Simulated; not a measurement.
# Ge2LuB2, a composed functional: a self-consistent calculation at fixed positions

Program: an electronic-structure code (development build), plane waves with its own PAW datasets. The cell is a known structure type with other elements put in, then strained and with its atoms displaced. It was generated, and needn't be a real material.

## Input

Lengths are in Å, energies in eV and positions fractional. Keys for the starting density, mixing and convergence are left out.

```yaml
crystal:
  lattice:
    - [0.005595, 3.671424, -0.00611]
    - [3.700247, 0.005595, -0.001236]
    - [1.854562, 1.846619, -4.943597]
  atoms:
    - { symbol: Ge, position: [0.808256, 0.260433, 0.492603] }
    - { symbol: Ge, position: [0.207435, 0.775135, 0.512835] }
    - { symbol: Lu, position: [0.011139, 0.00677, 0.975553] }
    - { symbol: B, position: [0.385807, 0.369272, 0.257663] }
    - { symbol: B, position: [0.659995, 0.693798, 0.778295] }
kpoints:
  mp_grid: { grid: [5, 5, 4], shift: [0.0, 0.0, 0.5] }
magnetization:
  spin_polarized: false
scf:
  occupations: { method: gaussian, width: 0.0226 }
  lower_state_search: "off"
hamiltonian:
  pseudopotentials: { kind: paw }
  xc: { exchange: b88, correlation: none }
basis:
  ecutwfc: 420
```

## Result

- Free energy: -23474.4710 eV per cell, -4694.8942 eV per atom (its zero depends on the PAW datasets)
- Energy extrapolated to zero smearing: -23474.4708 eV per cell
- Valence electrons: 59
- k-points at the start of the run: 50
- Spin: not polarised

Electrons near each atom are the smooth valence density's integral over a sphere (radii in Å: Ge 1.40, Lu 1.40, B 1.15). The spheres may overlap, only waves up to 11 Å⁻¹ are summed, and the values aren't ionic charges.

| Atom | Electrons |
|---|---|
| Ge 1 | 13.66 |
| Ge 2 | 13.66 |
| Lu 3 | 23.03 |
| B 4 | 2.84 |
| B 5 | 2.90 |

Long-wave Fourier components of the smooth valence density, as its integral over the cell times exp(-iG·r), in electrons:

| h k l | d, Å | Re | Im |
|---|---|---|---|
| 0 0 1 | 4.940 | -2.49 | 3.67 |
| 0 1 1 | 3.466 | 13.2 | 3.32 |
| 0 1 0 | 3.464 | 17.7 | -0.48 |
| 1 0 1 | 3.445 | 10.6 | 2.61 |
| 1 0 0 | 3.438 | 22.7 | -1.26 |
| 1 1 1 | 2.610 | 0.32 | 2.84 |
| 1 -1 0 | 2.602 | 1.26 | -1.34 |
| 0 0 2 | 2.470 | 29.4 | 4.50 |
| 0 1 2 | 2.461 | 18.1 | 3.18 |
| 0 1 -1 | 2.459 | 16.7 | -3.09 |
| 1 0 2 | 2.455 | 18.8 | 2.87 |
| 1 0 -1 | 2.447 | 9.69 | -3.15 |
| 1 1 2 | 2.311 | 30.5 | -0.81 |
| 1 1 0 | 2.305 | 29.2 | -3.96 |

This state isn't known to be the ground state.
